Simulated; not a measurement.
# SnYPd2, r2SCAN with spin-orbit coupling: a self-consistent calculation at fixed positions

Program: an electronic-structure code (development build), plane waves with its own PAW datasets. The cell is a known structure type with other elements put in, then strained and with its atoms displaced. It was generated, and needn't be a real material.

## Input

Lengths are in Å, energies in eV and positions fractional. Keys for the starting density, mixing and convergence are left out.

```yaml
crystal:
  lattice:
    - [0.035876, 3.339004, 3.503216]
    - [3.506374, 0.032543, 3.506549]
    - [3.418517, 3.25448, 0.120401]
  atoms:
    - { symbol: Sn, position: [0.031929, 0.991753, 0.972059] }
    - { symbol: "Y", position: [0.443574, 0.483949, 0.577327] }
    - { symbol: Pd, position: [0.183245, 0.242549, 0.230463] }
    - { symbol: Pd, position: [0.762875, 0.78619, 0.730788] }
kpoints:
  mp_grid: { grid: [5, 5, 5], shift: [0.5, 0.5, 0.5] }
magnetization:
  noncollinear: true
  spin_orbit: true
scf:
  occupations: { method: fermi_dirac, width: 0.0335 }
hamiltonian:
  pseudopotentials: { kind: paw_fr }
  xc: r2scan
basis:
  ecutwfc: 500
```

## Result

- Free energy: -23843.1736 eV per cell, -5960.7934 eV per atom (its zero depends on the PAW datasets)
- Energy extrapolated to zero smearing: -23843.1693 eV per cell
- Valence electrons: 61
- k-points at the start of the run: 63
- Spin: spinor wavefunctions, with every site's spin moment under 0.01 μB

Electrons near each atom are the smooth valence density's integral over a sphere (radii in Å: Sn 1.40, Y 1.40, Pd 1.40). The spheres may overlap, only waves up to 11 Å⁻¹ are summed, and the values aren't ionic charges.

| Atom | Electrons |
|---|---|
| Sn 1 | 12.36 |
| Y 2 | 9.06 |
| Pd 3 | 17.46 |
| Pd 4 | 17.39 |

Long-wave Fourier components of the smooth valence density, as the integral over the cell of the density times exp(-iG·r), in electrons:

| h k l | d, Å | Re | Im |
|---|---|---|---|
| 1 1 1 | 3.981 | -7.28 | -1.64 |
| 1 0 0 | 3.931 | 10.1 | -3.18 |
| 0 1 0 | 3.929 | 6.93 | -0.51 |
| 0 0 1 | 3.799 | 3.79 | 4.83 |
| 0 1 1 | 3.442 | -11.1 | -1.05 |
| 1 1 0 | 3.441 | -9.37 | -0.54 |
| 1 0 1 | 3.279 | -8.68 | -7.96 |
| 1 2 1 | 2.479 | 27.6 | 2.69 |
| 2 1 1 | 2.417 | 24.4 | 5.65 |
| 1 -1 0 | 2.394 | 28.0 | 4.14 |
| 1 0 -1 | 2.391 | 26.7 | 1.29 |
| 1 1 2 | 2.355 | 25.7 | 4.83 |
| 0 1 -1 | 2.333 | 27.0 | -2.56 |
| 2 2 1 | 2.105 | 13.4 | 1.05 |

This state isn't known to be the ground state.
